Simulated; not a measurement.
# Cs8Sb8, r2SCAN: a self-consistent calculation at fixed positions

Program: an electronic-structure code (development build), plane waves with its own PAW datasets. The cell matches entry 7221397 of the Crystallography Open Database, at 0.992 times its volume per atom.

## Input

Lengths are in Å, energies in eV and positions fractional. Keys for the starting density, mixing and convergence are left out.

```yaml
crystal:
  lattice:
    - [7.55548047, 0.0, 0.0]
    - [0.0, 7.32607314, 0.0]
    - [0.0, 0.0, 13.23879766]
  atoms:
    - { symbol: Cs, position: [0.4138, 0.925, 0.0316] }
    - { symbol: Cs, position: [0.0862, 0.075, 0.5316] }
    - { symbol: Cs, position: [0.9138, 0.575, 0.9684] }
    - { symbol: Cs, position: [0.5862, 0.425, 0.4684] }
    - { symbol: Sb, position: [0.3151, 0.1604, 0.2804] }
    - { symbol: Sb, position: [0.1849, 0.8396, 0.7804] }
    - { symbol: Sb, position: [0.8151, 0.3396, 0.7196] }
    - { symbol: Sb, position: [0.6849, 0.6604, 0.2196] }
    - { symbol: Sb, position: [0.4242, 0.4268, 0.1358] }
    - { symbol: Sb, position: [0.0758, 0.5732, 0.6358] }
    - { symbol: Sb, position: [0.9242, 0.0732, 0.8642] }
    - { symbol: Sb, position: [0.5758, 0.9268, 0.3642] }
    - { symbol: Cs, position: [0.143, 0.6583, 0.3348] }
    - { symbol: Cs, position: [0.357, 0.3417, 0.8348] }
    - { symbol: Cs, position: [0.643, 0.8417, 0.6652] }
    - { symbol: Cs, position: [0.857, 0.1583, 0.1652] }
kpoints:
  mp_grid: { grid: [3, 3, 2], shift: [0.0, 0.5, 0.0] }
magnetization:
  spin_polarized: false
scf:
  occupations: { method: methfessel_paxton, width: 0.0102 }
  lower_state_search: "off"
hamiltonian:
  pseudopotentials: { kind: paw }
  xc: r2scan
basis:
  ecutwfc: 500
```

## Result

- Free energy: -97490.1854 eV per cell, -6093.1366 eV per atom (its zero depends on the PAW datasets)
- Energy extrapolated to zero smearing: -97490.1854 eV per cell
- Valence electrons: 192
- k-points at the start of the run: 8
- Spin: not polarised

Electrons near each atom are the smooth valence density's integral over a sphere (radii in Å: Cs 1.40, Sb 1.40). The spheres may overlap, only waves up to 11 Å⁻¹ are summed, and the values aren't ionic charges.

| Atom | Electrons |
|---|---|
| Cs 1 | 6.69 |
| Cs 2 | 6.69 |
| Cs 3 | 6.69 |
| Cs 4 | 6.69 |
| Sb 5 | 13.14 |
| Sb 6 | 13.14 |
| Sb 7 | 13.14 |
| Sb 8 | 13.14 |
| Sb 9 | 13.11 |
| Sb 10 | 13.11 |
| Sb 11 | 13.11 |
| Sb 12 | 13.11 |
| Cs 13 | 6.69 |
| Cs 14 | 6.69 |
| Cs 15 | 6.69 |
| Cs 16 | 6.69 |

Long-wave Fourier components of the smooth valence density, as its integral over the cell times exp(-iG·r), in electrons:

| h k l | d, Å | Re | Im |
|---|---|---|---|
| 0 0 2 | 6.619 | -44.6 | 0.00 |
| 1 0 1 | 6.562 | 0.00 | 46.3 |
| 1 0 -1 | 6.562 | 0.00 | -46.3 |
| 0 1 1 | 6.410 | 0.00 | -6.47 |
| 0 1 -1 | 6.410 | 0.00 | -6.47 |
| 1 1 0 | 5.260 | 0.00 | -4.69 |
| 1 -1 0 | 5.260 | 0.00 | -4.69 |
| 1 0 2 | 4.979 | 5.80 | 0.00 |
| 1 0 -2 | 4.979 | -5.80 | 0.00 |
| 0 1 2 | 4.912 | 0.00 | 33.9 |
| 0 1 -2 | 4.912 | 0.00 | -33.9 |
| 1 1 1 | 4.888 | 14.1 | 30.3 |
| 1 1 -1 | 4.888 | 14.1 | -30.3 |
| 1 -1 1 | 4.888 | 14.1 | -30.3 |

This state isn't known to be the ground state.
